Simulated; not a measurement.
# Bi2Cu2O8, a composed functional: a self-consistent calculation at fixed positions

Program: an electronic-structure code (development build), plane waves with its own PAW datasets. The cell is a known structure type with other elements put in, at an estimated volume. It was generated, and needn't be a real material.

## Input

Lengths are in Å, energies in eV and positions fractional. Keys for the starting density, mixing and convergence are left out.

```yaml
crystal:
  lattice:
    - [-0.03479051, 5.15039712, 0.0]
    - [2.6103333, 2.57519907, 5.91837076]
    - [2.6103333, 2.57519907, -5.91837076]
  atoms:
    - { symbol: Bi, position: [0.25, 0.6335, 0.3665] }
    - { symbol: Bi, position: [0.75, 0.3665, 0.6335] }
    - { symbol: Cu, position: [0.25, 0.13, 0.87] }
    - { symbol: Cu, position: [0.75, 0.87, 0.13] }
    - { symbol: O, position: [0.3612, 0.3547, 0.9383] }
    - { symbol: O, position: [0.1388, 0.0617, 0.6453] }
    - { symbol: O, position: [0.6388, 0.6453, 0.0617] }
    - { symbol: O, position: [0.8612, 0.9383, 0.3547] }
    - { symbol: O, position: [0.1204, 0.7099, 0.8113] }
    - { symbol: O, position: [0.3796, 0.1887, 0.2901] }
    - { symbol: O, position: [0.8796, 0.2901, 0.1887] }
    - { symbol: O, position: [0.6204, 0.8113, 0.7099] }
kpoints:
  mp_grid: { grid: [5, 4, 4], shift: [0.0, 0.0, 0.0] }
magnetization:
  spin_polarized: false
scf:
  occupations: { method: fermi_dirac, width: 0.0188 }
  lower_state_search: "off"
hamiltonian:
  pseudopotentials: { kind: paw }
  xc: { exchange: slater, correlation: pbe }
basis:
  ecutwfc: 420
```

## Result

- Free energy: -41384.2508 eV per cell, -3448.6876 eV per atom (its zero depends on the PAW datasets)
- Energy extrapolated to zero smearing: -41384.2398 eV per cell
- Valence electrons: 116
- k-points at the start of the run: 27
- Spin: not polarised

Electrons near each atom are the smooth valence density's integral over a sphere (radii in Å: Bi 1.40, Cu 1.40, O 0.95). The spheres may overlap, only waves up to 11 Å⁻¹ are summed, and the values aren't ionic charges.

| Atom | Electrons |
|---|---|
| Bi 1 | 12.52 |
| Bi 2 | 12.52 |
| Cu 3 | 20.54 |
| Cu 4 | 20.54 |
| O 5 | 5.49 |
| O 6 | 5.49 |
| O 7 | 5.49 |
| O 8 | 5.49 |
| O 9 | 5.47 |
| O 10 | 5.47 |
| O 11 | 5.47 |
| O 12 | 5.47 |

Long-wave Fourier components of the smooth valence density, as its integral over the cell times exp(-iG·r), in electrons:

| h k l | d, Å | Re | Im |
|---|---|---|---|
| 0 1 -1 | 5.918 | -6.15 | 0.00 |
| 0 0 1 | 4.803 | 12.8 | 0.00 |
| 0 1 0 | 4.803 | 12.8 | 0.00 |
| 1 0 1 | 4.723 | 11.4 | 0.00 |
| 1 1 0 | 4.723 | -11.4 | 0.00 |
| 0 1 -2 | 3.155 | -16.3 | 0.00 |
| 0 2 -1 | 3.155 | -16.3 | 0.00 |
| 1 2 -1 | 3.132 | -19.5 | 0.00 |
| 1 -1 2 | 3.132 | 19.5 | 0.00 |
| 1 -1 1 | 3.132 | 44.6 | 0.00 |
| 1 1 -1 | 3.132 | -44.6 | 0.00 |
| 1 0 2 | 3.117 | 45.8 | 0.00 |
| 1 2 0 | 3.117 | -45.8 | 0.00 |
| 0 2 -2 | 2.959 | -29.4 | 0.00 |

This state isn't known to be the ground state.
